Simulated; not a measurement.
# Mo2Ta2N2, a composed functional: a self-consistent calculation at fixed positions

Program: an electronic-structure code (development build), plane waves with its own PAW datasets. The cell is strained, with displaced atoms. It was generated, and needn't be a real material.

## Input

Lengths are in Å, energies in eV and positions fractional. Keys for the starting density, mixing and convergence are left out.

```yaml
crystal:
  lattice:
    - [3.112406, 0.004976, 0.024943]
    - [0.004976, 3.074971, -0.019847]
    - [0.063147, -0.050246, 7.806587]
  atoms:
    - { symbol: Mo, position: [0.035871, 0.476997, 0.900199] }
    - { symbol: Mo, position: [0.49793, 0.984003, 0.114363] }
    - { symbol: Ta, position: [0.017862, 0.499479, 0.332198] }
    - { symbol: Ta, position: [0.504732, 0.975929, 0.669027] }
    - { symbol: "N", position: [0.997785, 0.526438, 0.613577] }
    - { symbol: "N", position: [0.502704, 0.008511, 0.377903] }
kpoints:
  mp_grid: { grid: [4, 4, 2], shift: [0, 0, 0] }
magnetization:
  spin_polarized: false
scf:
  occupations: { method: fermi_dirac }
hamiltonian:
  pseudopotentials: { kind: paw }
  xc:
    exchange: pbe
    correlation: pbe
    exx: { coeff: 0.41, omega: 0.153 }
basis:
  ecutwfc: 420
```

## Result

The hybrid ran on the mesh above. Its free energy and density were then corrected to a 6×6×3 mesh, by adding the change that a PBE run showed between the two meshes.

- Free energy: -30557.0535 eV per cell, -5092.8423 eV per atom (its zero depends on the PAW datasets)
- Valence electrons: 64
- k-points at the start of the run: 20
- Spin: not polarised

Electrons near each atom are the smooth valence density's integral over a sphere (radii in Å: Mo 1.40, Ta 1.40, N 1.02). The spheres may overlap, only waves up to 11 Å⁻¹ are summed, and the values aren't ionic charges.

| Atom | Electrons |
|---|---|
| Mo 1 | 12.84 |
| Mo 2 | 13.04 |
| Ta 3 | 11.51 |
| Ta 4 | 11.41 |
| N 5 | 5.13 |
| N 6 | 5.17 |

Long-wave Fourier components of the smooth valence density, as its integral over the cell times exp(-iG·r), in electrons:

| h k l | d, Å | Re | Im |
|---|---|---|---|
| 0 0 1 | 7.805 | 1.67 | -1.06 |
| 0 0 2 | 3.903 | -3.72 | -0.29 |
| 1 0 0 | 3.112 | -0.23 | -2.41 |
| 0 1 0 | 3.075 | 0.00 | 1.06 |
| 1 0 1 | 2.907 | 0.23 | 1.40 |
| 1 0 -1 | 2.875 | -0.03 | -3.91 |
| 0 1 -1 | 2.873 | 0.04 | 1.65 |
| 0 1 1 | 2.848 | -0.41 | -3.71 |
| 0 0 3 | 2.602 | 8.45 | 0.94 |
| 1 0 2 | 2.453 | 3.20 | 14.0 |
| 0 1 -2 | 2.430 | -4.04 | 13.5 |
| 1 0 -2 | 2.414 | -0.38 | -14.0 |
| 0 1 2 | 2.400 | 1.29 | -14.2 |
| 1 1 0 | 2.191 | -22.8 | 0.33 |

This state isn't known to be the ground state.
